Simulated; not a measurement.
# WSe, PBE: a self-consistent calculation at fixed positions

Program: an electronic-structure code (development build), plane waves with its own PAW datasets. The cell is a known structure type with other elements put in, then strained and with its atoms displaced. It was generated, and needn't be a real material.

## Input

Lengths are in Å, energies in eV and positions fractional. Keys for the starting density, mixing and convergence are left out.

```yaml
crystal:
  lattice:
    - [-0.00833, 2.847764, 2.853596]
    - [2.875395, -0.025746, 2.871012]
    - [2.846813, 2.836598, 0.002835]
  atoms:
    - { symbol: W, position: [0.001063, 0.016303, 0.989857] }
    - { symbol: Se, position: [0.493926, 0.487688, 0.49536] }
kpoints:
  mp_grid: { grid: [5, 5, 6], shift: [0.0, 0.0, 0.0] }
magnetization:
  spin_polarized: false
scf:
  occupations: { method: fermi_dirac }
  lower_state_search: "off"
hamiltonian:
  pseudopotentials: { kind: paw }
  xc: pbe
basis:
  ecutwfc: 420
```

## Result

- Free energy: -15850.6279 eV per cell, -7925.3140 eV per atom (its zero depends on the PAW datasets)
- Energy extrapolated to zero smearing: -15850.5323 eV per cell
- Valence electrons: 30
- k-points at the start of the run: 76
- Spin: not polarised

Electrons near each atom are the smooth valence density's integral over a sphere (radii in Å: W 1.40, Se 1.40). The spheres may overlap, only waves up to 11 Å⁻¹ are summed, and the values aren't ionic charges.

| Atom | Electrons |
|---|---|
| W 1 | 11.93 |
| Se 2 | 15.00 |

Long-wave Fourier components of the smooth valence density, as its integral over the cell times exp(-iG·r), in electrons:

| h k l | d, Å | Re | Im |
|---|---|---|---|
| 0 1 0 | 3.330 | -3.44 | -1.76 |
| 1 0 0 | 3.304 | -3.42 | -0.50 |
| 1 1 1 | 3.291 | -3.33 | -2.06 |
| 0 0 1 | 3.287 | -3.46 | 0.18 |
| 0 1 1 | 2.865 | 17.3 | 0.84 |
| 1 1 0 | 2.861 | 17.2 | 0.44 |
| 1 0 1 | 2.855 | 17.2 | 1.09 |
| 1 -1 0 | 2.035 | 12.0 | 0.09 |
| 1 2 1 | 2.031 | 11.7 | 1.12 |
| 0 1 -1 | 2.026 | 11.9 | -0.30 |
| 1 0 -1 | 2.017 | 11.9 | -0.22 |
| 2 1 1 | 2.016 | 11.7 | 1.21 |
| 1 1 2 | 2.009 | 11.7 | 1.42 |
| 0 2 1 | 1.737 | -3.71 | -1.62 |

This state isn't known to be the ground state.
